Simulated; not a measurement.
# Fe4As8, PBE with spin-orbit coupling: a self-consistent calculation at fixed positions

Program: an electronic-structure code (development build), plane waves with its own PAW datasets. The cell is a known structure type with other elements put in, then strained and with its atoms displaced. It was generated, and needn't be a real material.

## Input

Lengths are in Å, energies in eV and positions fractional. Keys for the starting density, mixing and convergence are left out.

```yaml
crystal:
  lattice:
    - [5.834249, -0.122296, -0.040408]
    - [-0.122296, 5.693024, 0.032519]
    - [-0.040408, 0.032519, 5.773744]
  atoms:
    - { symbol: Fe, position: [0.045519, 0.979895, 0.970063] }
    - { symbol: Fe, position: [0.522933, 0.006906, 0.500793] }
    - { symbol: Fe, position: [0.506335, 0.540784, 0.043647] }
    - { symbol: Fe, position: [0.990699, 0.525847, 0.553704] }
    - { symbol: As, position: [0.360434, 0.354076, 0.385187] }
    - { symbol: As, position: [0.137971, 0.584839, 0.895336] }
    - { symbol: As, position: [0.858551, 0.138546, 0.662297] }
    - { symbol: As, position: [0.586631, 0.912291, 0.079106] }
    - { symbol: As, position: [0.604542, 0.633689, 0.627577] }
    - { symbol: As, position: [0.861592, 0.408784, 0.119974] }
    - { symbol: As, position: [0.095271, 0.834717, 0.359737] }
    - { symbol: As, position: [0.352306, 0.086762, 0.891833] }
kpoints:
  mp_grid: { grid: [3, 3, 3], shift: [0.5, 0.5, 0.5] }
magnetization:
  noncollinear: true
  spin_orbit: true
scf:
  occupations: { method: fermi_dirac }
hamiltonian:
  pseudopotentials: { kind: paw_fr }
  xc: pbe
basis:
  ecutwfc: 420
```

## Result

- Free energy: -56767.6550 eV per cell, -4730.6379 eV per atom (its zero depends on the PAW datasets)
- Energy extrapolated to zero smearing: -56767.4568 eV per cell
- Valence electrons: 184
- k-points at the start of the run: 14
- Spin: spinor wavefunctions, with every site's spin moment under 0.01 μB

Electrons near each atom are the smooth valence density's integral over a sphere (radii in Å: Fe 1.40, As 1.40). The spheres may overlap, only waves up to 11 Å⁻¹ are summed, and the values aren't ionic charges.

| Atom | Electrons |
|---|---|
| Fe 1 | 16.61 |
| Fe 2 | 16.07 |
| Fe 3 | 16.29 |
| Fe 4 | 16.36 |
| As 5 | 14.16 |
| As 6 | 14.58 |
| As 7 | 14.25 |
| As 8 | 14.70 |
| As 9 | 14.18 |
| As 10 | 14.19 |
| As 11 | 14.14 |
| As 12 | 15.16 |

Long-wave Fourier components of the smooth valence density, as its integral over the cell times exp(-iG·r), in electrons:

| h k l | d, Å | Re | Im |
|---|---|---|---|
| 1 0 0 | 5.830 | -2.30 | -3.61 |
| 0 0 1 | 5.773 | 7.54 | 6.56 |
| 0 1 0 | 5.689 | -1.06 | 7.45 |
| 1 -1 0 | 4.160 | -9.67 | -3.40 |
| 1 0 -1 | 4.130 | 2.64 | -14.4 |
| 1 0 1 | 4.075 | -3.31 | 0.04 |
| 0 1 1 | 4.074 | 5.84 | 8.11 |
| 0 1 -1 | 4.030 | 2.55 | -1.35 |
| 1 1 0 | 3.988 | -5.93 | -1.74 |
| 1 -1 -1 | 3.404 | 20.8 | 3.14 |
| 1 -1 1 | 3.347 | 1.90 | -3.50 |
| 1 1 -1 | 3.284 | 10.6 | -12.3 |
| 1 1 1 | 3.279 | 21.7 | -17.2 |
| 2 0 0 | 2.915 | 43.6 | -7.73 |

A later search on this cell and these settings reached a state 9.4 meV per atom lower, so the state above isn't the ground state.
